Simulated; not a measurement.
# Sn, a composed functional: a self-consistent calculation at fixed positions

Program: an electronic-structure code (development build), plane waves with its own PAW datasets. The system is an isolated atom, molecule or cluster in a periodic box.

## Input

Lengths are in Å, energies in eV and positions fractional. Keys for the starting density, mixing and convergence are left out.

```yaml
crystal:
  lattice:
    - [10.730327, 0.0, 0.0]
    - [0.0, 9.908775, 0.0]
    - [0.0, 0.0, 9.726954]
  atoms:
    - { symbol: Sn, position: [0.436754, 0.684098, 0.740313] }
kpoints:
  mp_grid: { grid: [1, 1, 1], shift: [0.0, 0.0, 0.0] }
magnetization:
  spin_polarized: false
scf:
  occupations: { method: gaussian, width: 0.1115 }
  lower_state_search: "off"
hamiltonian:
  pseudopotentials: { kind: paw }
  xc:
    exchange: { pbe: { weight: 1.0, kappa: 0.47, mu: 0.1863 } }
    correlation: pbesol
basis:
  ecutwfc: 420
```

## Result

- Free energy: -5993.0888 eV per cell, -5993.0888 eV per atom (its zero depends on the PAW datasets)
- Energy extrapolated to zero smearing: -5993.0028 eV per cell
- Valence electrons: 14
- k-points at the start of the run: 1
- Spin: not polarised

Electrons near each atom are the smooth valence density's integral over a sphere (radii in Å: Sn 1.40). The spheres may overlap, only waves up to 11 Å⁻¹ are summed, and the values aren't ionic charges.

| Atom | Electrons |
|---|---|
| Sn 1 | 11.97 |

Long-wave Fourier components of the smooth valence density, as its integral over the cell times exp(-iG·r), in electrons:

| h k l | d, Å | Re | Im |
|---|---|---|---|
| 1 0 0 | 10.730 | -12.2 | -5.12 |
| 0 1 0 | 9.909 | -5.27 | 12.0 |
| 0 0 1 | 9.727 | -0.80 | 13.0 |
| 1 1 0 | 7.280 | 9.01 | -8.55 |
| 1 -1 0 | 7.280 | 0.21 | 12.4 |
| 1 0 1 | 7.207 | 5.48 | -11.1 |
| 1 0 -1 | 7.207 | -4.09 | 11.7 |
| 0 1 1 | 6.941 | -10.9 | -5.62 |
| 0 1 -1 | 6.941 | 11.5 | 4.25 |
| 1 1 1 | 5.828 | 7.52 | 8.96 |
| 1 1 -1 | 5.828 | -8.56 | -7.98 |
| 1 -1 1 | 5.828 | -11.7 | -0.52 |
| 1 -1 -1 | 5.828 | 11.7 | -0.91 |
| 2 0 0 | 5.365 | 7.96 | 8.11 |

This state isn't known to be the ground state.
